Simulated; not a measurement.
# Mg21Sb14, a composed functional: a self-consistent calculation at fixed positions

Program: an electronic-structure code (development build), plane waves with its own PAW datasets. The cell is a slab in vacuum. It was generated, and needn't be a real material.

## Input

Lengths are in Å, energies in eV and positions fractional. Keys for the starting density, mixing and convergence are left out.

```yaml
crystal:
  lattice:
    - [4.544706, 0.0, 0.0]
    - [-0.101225, 7.121826, 0.0]
    - [0.0, 0.0, 35.41443]
  atoms:
    - { symbol: Mg, position: [0.044261, 0.98347, 0.015175] }
    - { symbol: Mg, position: [0.605875, 0.016635, 0.127737] }
    - { symbol: Mg, position: [0.143067, 0.984679, 0.240552] }
    - { symbol: Mg, position: [0.621958, 0.966645, 0.354834] }
    - { symbol: Mg, position: [0.174568, 0.004248, 0.4611] }
    - { symbol: Mg, position: [0.652344, 0.023987, 0.57355] }
    - { symbol: Mg, position: [0.119366, 0.004184, 0.689839] }
    - { symbol: Sb, position: [0.585556, 0.782348, 0.051088] }
    - { symbol: Sb, position: [0.096611, 0.783397, 0.158238] }
    - { symbol: Sb, position: [0.543809, 0.734902, 0.277484] }
    - { symbol: Sb, position: [0.097485, 0.775476, 0.3863] }
    - { symbol: Sb, position: [0.617286, 0.824831, 0.488719] }
    - { symbol: Sb, position: [0.11013, 0.777622, 0.602948] }
    - { symbol: Sb, position: [0.750309, 0.772619, 0.722178] }
    - { symbol: Sb, position: [0.1359, 0.220892, 0.093017] }
    - { symbol: Sb, position: [0.628279, 0.23655, 0.201552] }
    - { symbol: Sb, position: [0.17752, 0.245422, 0.311989] }
    - { symbol: Sb, position: [0.622939, 0.20771, 0.416795] }
    - { symbol: Sb, position: [0.144056, 0.245771, 0.532057] }
    - { symbol: Sb, position: [0.677638, 0.221495, 0.650359] }
    - { symbol: Sb, position: [0.131014, 0.243003, 0.756025] }
    - { symbol: Mg, position: [0.536797, 0.363164, 0.052427] }
    - { symbol: Mg, position: [0.044062, 0.384623, 0.157276] }
    - { symbol: Mg, position: [0.613885, 0.348656, 0.270285] }
    - { symbol: Mg, position: [0.217594, 0.351757, 0.38744] }
    - { symbol: Mg, position: [0.530525, 0.324569, 0.501228] }
    - { symbol: Mg, position: [0.205902, 0.38151, 0.604768] }
    - { symbol: Mg, position: [0.624283, 0.407284, 0.71481] }
    - { symbol: Mg, position: [0.074922, 0.594253, 0.089992] }
    - { symbol: Mg, position: [0.547822, 0.623736, 0.200347] }
    - { symbol: Mg, position: [0.127471, 0.633379, 0.311498] }
    - { symbol: Mg, position: [0.62674, 0.650707, 0.418551] }
    - { symbol: Mg, position: [0.070034, 0.635268, 0.534296] }
    - { symbol: Mg, position: [0.625647, 0.605302, 0.646635] }
    - { symbol: Mg, position: [0.191584, 0.568286, 0.758761] }
kpoints:
  mp_grid: { grid: [4, 3, 1], shift: [0.0, 0.5, 0.0] }
magnetization:
  spin_polarized: false
scf:
  occupations: { method: fermi_dirac }
  lower_state_search: "off"
hamiltonian:
  pseudopotentials: { kind: paw }
  xc: { exchange: r2scan, correlation: pbe }
basis:
  ecutwfc: 500
```

## Result

- Free energy: -131442.9615 eV per cell, -3755.5132 eV per atom (its zero depends on the PAW datasets)
- Energy extrapolated to zero smearing: -131442.8456 eV per cell
- Valence electrons: 420
- k-points at the start of the run: 7
- Spin: not polarised

Electrons near each atom are the smooth valence density's integral over a sphere (radii in Å: Mg 1.40, Sb 1.40). The spheres may overlap, only waves up to 11 Å⁻¹ are summed, and the values aren't ionic charges.

| Atom | Electrons |
|---|---|
| Mg 1 | 8.63 |
| Mg 2 | 8.72 |
| Mg 3 | 8.61 |
| Mg 4 | 8.76 |
| Mg 5 | 8.86 |
| Mg 6 | 8.65 |
| Mg 7 | 8.78 |
| Sb 8 | 13.17 |
| Sb 9 | 13.29 |
| Sb 10 | 13.41 |
| Sb 11 | 13.38 |
| Sb 12 | 13.28 |
| Sb 13 | 13.27 |
| Sb 14 | 13.27 |
| Sb 15 | 13.41 |
| Sb 16 | 13.35 |
| Sb 17 | 13.32 |
| Sb 18 | 13.36 |
| Sb 19 | 13.52 |
| Sb 20 | 13.29 |
| Sb 21 | 13.24 |
| Mg 22 | 8.85 |
| Mg 23 | 9.05 |
| Mg 24 | 9.08 |
| Mg 25 | 9.08 |
| Mg 26 | 9.24 |
| Mg 27 | 8.87 |
| Mg 28 | 9.09 |
| Mg 29 | 8.97 |
| Mg 30 | 8.88 |
| Mg 31 | 9.14 |
| Mg 32 | 8.98 |
| Mg 33 | 8.89 |
| Mg 34 | 8.88 |
| Mg 35 | 9.08 |

Long-wave Fourier components of the smooth valence density, as its integral over the cell times exp(-iG·r), in electrons:

| h k l | d, Å | Re | Im |
|---|---|---|---|
| 0 0 1 | 35.414 | -86.5 | -68.4 |
| 0 0 2 | 17.707 | -21.8 | -79.3 |
| 0 0 3 | 11.805 | 19.5 | -53.7 |
| 0 0 4 | 8.854 | 10.8 | -7.51 |
| 0 1 0 | 7.122 | 1.87 | -5.93 |
| 0 0 5 | 7.083 | -14.7 | 5.40 |
| 0 1 1 | 6.982 | 2.57 | -4.45 |
| 0 1 -1 | 6.982 | -8.88 | 10.6 |
| 0 1 2 | 6.607 | 18.2 | 9.90 |
| 0 1 -2 | 6.607 | 28.8 | 0.75 |
| 0 1 3 | 6.098 | -0.40 | 7.98 |
| 0 1 -3 | 6.098 | 0.19 | 10.7 |
| 0 0 6 | 5.902 | -27.4 | -20.8 |
| 0 1 4 | 5.549 | -1.38 | 9.80 |

This state isn't known to be the ground state.
